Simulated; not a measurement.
# Rb3F6Tl, Hartree-Fock: a self-consistent calculation at fixed positions

Program: an electronic-structure code (development build), plane waves with its own PAW datasets. The cell is strained, with displaced atoms. It was generated, and needn't be a real material.

## Input

Lengths are in Å, energies in eV and positions fractional. Keys for the starting density, mixing and convergence are left out.

```yaml
crystal:
  lattice:
    - [0.00295, 6.59545, -0.053449]
    - [6.529787, 0.00295, -0.006219]
    - [3.270859, 3.337793, -4.727499]
  atoms:
    - { symbol: Rb, position: [0.496102, 0.501734, 0.006403] }
    - { symbol: F, position: [0.198332, 0.201141, 0.606641] }
    - { symbol: F, position: [0.781882, 0.783621, 0.426488] }
    - { symbol: Rb, position: [0.732429, 0.235289, 0.522597] }
    - { symbol: Rb, position: [0.238203, 0.755137, 0.502149] }
    - { symbol: F, position: [0.014507, 0.29363, 0.995855] }
    - { symbol: F, position: [0.296255, 0.000483, 0.995863] }
    - { symbol: F, position: [0.003751, 0.706381, 0.00253] }
    - { symbol: F, position: [0.68855, 0.00042, 0.002804] }
    - { symbol: Tl, position: [0.010276, 0.999857, 0.998842] }
kpoints:
  mp_grid: { grid: [2, 2, 2], shift: [0, 0, 0] }
magnetization:
  spin_polarized: false
scf:
  occupations: { method: fermi_dirac, width: 0.1318 }
hamiltonian:
  pseudopotentials: { kind: paw }
  xc: hf
basis:
  ecutwfc: 420
```

## Result

The hybrid ran on the mesh above. Its free energy and density were then corrected to a 4×4×4 mesh, by adding the change that a PBE run showed between the two meshes.

- Free energy: -25794.8171 eV per cell, -2579.4817 eV per atom (its zero depends on the PAW datasets)
- Valence electrons: 82
- k-points at the start of the run: 8
- Spin: not polarised

Electrons near each atom are the smooth valence density's integral over a sphere (radii in Å: Rb 1.40, F 0.96, Tl 1.40). The spheres may overlap, only waves up to 11 Å⁻¹ are summed, and the values aren't ionic charges.

| Atom | Electrons |
|---|---|
| Rb 1 | 7.43 |
| F 2 | 6.95 |
| F 3 | 6.87 |
| Rb 4 | 7.47 |
| Rb 5 | 7.47 |
| F 6 | 6.92 |
| F 7 | 6.95 |
| F 8 | 6.92 |
| F 9 | 6.86 |
| Tl 10 | 12.51 |

Long-wave Fourier components of the smooth valence density, as its integral over the cell times exp(-iG·r), in electrons:

| h k l | d, Å | Re | Im |
|---|---|---|---|
| 1 0 1 | 5.439 | 16.1 | -1.56 |
| 0 1 1 | 5.367 | 17.6 | 0.16 |
| 0 1 0 | 5.357 | 17.5 | 0.26 |
| 1 0 0 | 5.357 | 15.6 | -1.53 |
| 0 0 1 | 4.697 | 18.6 | 2.03 |
| 1 1 1 | 4.642 | 8.38 | -1.13 |
| 1 -1 0 | 4.638 | 8.74 | -0.97 |
| 1 1 2 | 3.323 | 5.35 | -0.06 |
| 1 -1 1 | 3.317 | 4.79 | 0.28 |
| 2 0 1 | 3.297 | 35.8 | -1.85 |
| 1 -1 -1 | 3.284 | 4.66 | -0.07 |
| 1 1 0 | 3.281 | 3.60 | -0.34 |
| 0 2 1 | 3.265 | 34.8 | -0.55 |
| 1 0 2 | 2.847 | 3.01 | 0.36 |

This state isn't known to be the ground state.
